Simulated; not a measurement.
# Se2H4, r2SCAN with spin-orbit coupling: a self-consistent calculation at fixed positions

Program: an electronic-structure code (development build), plane waves with its own PAW datasets. The cell is strained, with displaced atoms. It was generated, and needn't be a real material.

## Input

Lengths are in Å, energies in eV and positions fractional. Keys for the starting density, mixing and convergence are left out.

```yaml
crystal:
  lattice:
    - [-2.990279, 5.946077, 2.982232]
    - [2.988423, -0.035499, 3.051374]
    - [2.967807, 2.969245, -0.014884]
  atoms:
    - { symbol: Se, position: [0.000463, 0.000524, 0.008868] }
    - { symbol: Se, position: [0.495315, 0.452859, 0.036517] }
    - { symbol: H, position: [0.125854, 0.389393, 0.286738] }
    - { symbol: H, position: [0.617264, 0.863348, 0.276797] }
    - { symbol: H, position: [0.378178, 0.171001, 0.73922] }
    - { symbol: H, position: [0.89615, 0.644843, 0.758531] }
kpoints:
  mp_grid: { grid: [3, 5, 5], shift: [0.0, 0.5, 0.5] }
magnetization:
  noncollinear: true
  spin_orbit: true
scf:
  occupations: { method: fermi_dirac }
hamiltonian:
  pseudopotentials: { kind: paw_fr }
  xc: r2scan
basis:
  ecutwfc: 500
```

## Result

- Free energy: -11004.9272 eV per cell, -1834.1545 eV per atom (its zero depends on the PAW datasets)
- Energy extrapolated to zero smearing: -11004.9053 eV per cell
- Valence electrons: 36
- k-points at the start of the run: 38
- Spin: spinor wavefunctions, with every site's spin moment under 0.01 μB

Electrons near each atom are the smooth valence density's integral over a sphere (radii in Å: Se 1.40, H 0.66). The spheres may overlap, only waves up to 11 Å⁻¹ are summed, and the values aren't ionic charges.

| Atom | Electrons |
|---|---|
| Se 1 | 14.54 |
| Se 2 | 14.55 |
| H 3 | 0.39 |
| H 4 | 0.39 |
| H 5 | 0.40 |
| H 6 | 0.39 |

Long-wave Fourier components of the smooth valence density, as the integral over the cell of the density times exp(-iG·r), in electrons:

| h k l | d, Å | Re | Im |
|---|---|---|---|
| 1 0 0 | 6.891 | 0.04 | -0.58 |
| 0 1 0 | 3.680 | 0.38 | -3.57 |
| 1 0 1 | 3.607 | 0.28 | 1.87 |
| 0 1 1 | 3.593 | 0.14 | -1.44 |
| 1 -1 0 | 3.498 | 23.2 | -3.10 |
| 0 0 1 | 3.466 | 22.8 | -3.29 |
| 2 0 0 | 3.446 | 23.5 | 0.61 |
| 1 1 1 | 3.444 | 23.2 | 0.44 |
| 1 1 0 | 3.041 | 19.0 | 3.80 |
| 2 0 1 | 2.980 | 19.2 | -2.14 |
| 1 -1 -1 | 2.978 | 19.3 | -0.23 |
| 2 -1 0 | 2.756 | 0.12 | 2.22 |
| 1 0 -1 | 2.756 | 0.33 | -2.07 |
| 2 1 1 | 2.739 | 0.08 | -2.10 |

A later search on this cell and these settings reached a state 5.1 meV per atom lower, so the state above isn't the ground state.
